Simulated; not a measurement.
# Se2LuCs, a composed functional: a self-consistent calculation at fixed positions

Program: an electronic-structure code (development build), plane waves with its own PAW datasets. The cell is a known structure type with other elements put in, then strained and with its atoms displaced. It was generated, and needn't be a real material.

## Input

Lengths are in Å, energies in eV and positions fractional. Keys for the starting density, mixing and convergence are left out.

```yaml
crystal:
  lattice:
    - [4.167893, -0.002084, 0.019973]
    - [-2.085751, 3.598778, 0.04428]
    - [0.039274, -2.279045, 7.817317]
  atoms:
    - { symbol: Se, position: [0.233192, 0.432489, 0.67987] }
    - { symbol: Se, position: [0.761647, 0.522158, 0.301289] }
    - { symbol: Lu, position: [0.494711, 0.021911, 0.509472] }
    - { symbol: Cs, position: [0.967473, 0.990117, 0.015043] }
kpoints:
  mp_grid: { grid: [5, 5, 3], shift: [0.0, 0.0, 0.0] }
magnetization:
  spin_polarized: false
scf:
  occupations: { method: fermi_dirac, width: 0.0457 }
  lower_state_search: "off"
hamiltonian:
  pseudopotentials: { kind: paw }
  xc: { exchange: { rpbe: 0.28, rpw86: 0.72 }, correlation: pbe }
basis:
  ecutwfc: 420
```

## Result

- Free energy: -31495.4336 eV per cell, -7873.8584 eV per atom (its zero depends on the PAW datasets)
- Energy extrapolated to zero smearing: -31495.4336 eV per cell
- Valence electrons: 66
- k-points at the start of the run: 38
- Spin: not polarised

Electrons near each atom are the smooth valence density's integral over a sphere (radii in Å: Se 1.40, Lu 1.40, Cs 1.40). The spheres may overlap, only waves up to 11 Å⁻¹ are summed, and the values aren't ionic charges.

| Atom | Electrons |
|---|---|
| Se 1 | 15.22 |
| Se 2 | 15.16 |
| Lu 3 | 22.84 |
| Cs 4 | 6.72 |

Long-wave Fourier components of the smooth valence density, as its integral over the cell times exp(-iG·r), in electrons:

| h k l | d, Å | Re | Im |
|---|---|---|---|
| 0 0 1 | 7.851 | -27.0 | -0.02 |
| 0 0 2 | 3.925 | 5.56 | -5.32 |
| 1 0 0 | 3.575 | -12.6 | 0.24 |
| 1 -1 0 | 3.570 | -9.81 | -3.21 |
| 0 1 -1 | 3.539 | -12.2 | 2.29 |
| 0 1 0 | 3.469 | -0.59 | -5.58 |
| 1 -1 1 | 3.443 | -1.24 | 3.83 |
| 1 0 -1 | 3.424 | -0.81 | 3.79 |
| 1 0 1 | 3.107 | 40.7 | 1.42 |
| 1 -1 -1 | 3.086 | 38.5 | 1.22 |
| 0 1 -2 | 3.029 | 39.8 | 0.89 |
| 0 1 1 | 2.901 | -0.81 | 5.89 |
| 1 -1 2 | 2.855 | -2.53 | -1.09 |
| 1 0 -2 | 2.830 | -0.89 | -2.87 |

This state isn't known to be the ground state.
